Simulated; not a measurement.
# PdCl4K2, PBEsol: a self-consistent calculation at fixed positions

Program: an electronic-structure code (development build), plane waves with its own PAW datasets. The cell is strained, with displaced atoms. It was generated, and needn't be a real material.

## Input

Lengths are in Å, energies in eV and positions fractional. Keys for the starting density, mixing and convergence are left out.

```yaml
crystal:
  lattice:
    - [7.005566, -0.090358, -0.143627]
    - [-0.090358, 7.046469, 0.06072]
    - [-0.083528, 0.035312, 4.129583]
  atoms:
    - { symbol: Pd, position: [0.988712, 0.032362, 0.021479] }
    - { symbol: Cl, position: [0.213039, 0.234957, 0.972778] }
    - { symbol: Cl, position: [0.73646, 0.232604, 0.053808] }
    - { symbol: Cl, position: [0.748059, 0.799913, 0.003102] }
    - { symbol: Cl, position: [0.239934, 0.73007, 0.076818] }
    - { symbol: K, position: [0.481596, 0.017561, 0.450562] }
    - { symbol: K, position: [0.979194, 0.525048, 0.4806] }
kpoints:
  mp_grid: { grid: [3, 3, 4], shift: [0.0, 0.0, 0.0] }
magnetization:
  spin_polarized: false
scf:
  occupations: { method: fermi_dirac }
hamiltonian:
  pseudopotentials: { kind: paw }
  xc: pbesol
basis:
  ecutwfc: 420
```

## Result

- Free energy: -14190.5064 eV per cell, -2027.2152 eV per atom (its zero depends on the PAW datasets)
- Energy extrapolated to zero smearing: -14190.5047 eV per cell
- Valence electrons: 64
- k-points at the start of the run: 19
- Spin: not polarised

Electrons near each atom are the smooth valence density's integral over a sphere (radii in Å: Pd 1.40, Cl 1.28, K 1.40). The spheres may overlap, only waves up to 11 Å⁻¹ are summed, and the values aren't ionic charges.

| Atom | Electrons |
|---|---|
| Pd 1 | 17.45 |
| Cl 2 | 6.38 |
| Cl 3 | 6.23 |
| Cl 4 | 6.23 |
| Cl 5 | 6.14 |
| K 6 | 7.85 |
| K 7 | 7.83 |

Long-wave Fourier components of the smooth valence density, as its integral over the cell times exp(-iG·r), in electrons:

| h k l | d, Å | Re | Im |
|---|---|---|---|
| 0 1 0 | 7.044 | 18.6 | -3.15 |
| 1 0 0 | 7.000 | 17.6 | 1.39 |
| 1 -1 0 | 5.029 | 0.68 | 3.61 |
| 1 1 0 | 4.904 | 1.41 | 0.12 |
| 0 0 1 | 4.127 | 20.2 | -7.79 |
| 1 0 -1 | 3.619 | 13.3 | 1.74 |
| 0 1 1 | 3.586 | 15.5 | -5.89 |
| 0 1 -1 | 3.535 | 13.4 | -0.58 |
| 0 2 0 | 3.522 | 6.94 | -8.49 |
| 2 0 0 | 3.500 | 7.37 | 1.36 |
| 1 0 1 | 3.494 | 13.4 | 0.66 |
| 1 -1 -1 | 3.256 | 22.2 | 3.68 |
| 1 1 -1 | 3.184 | 21.2 | 2.35 |
| 1 -2 0 | 3.179 | 12.8 | 6.87 |

This state isn't known to be the ground state.
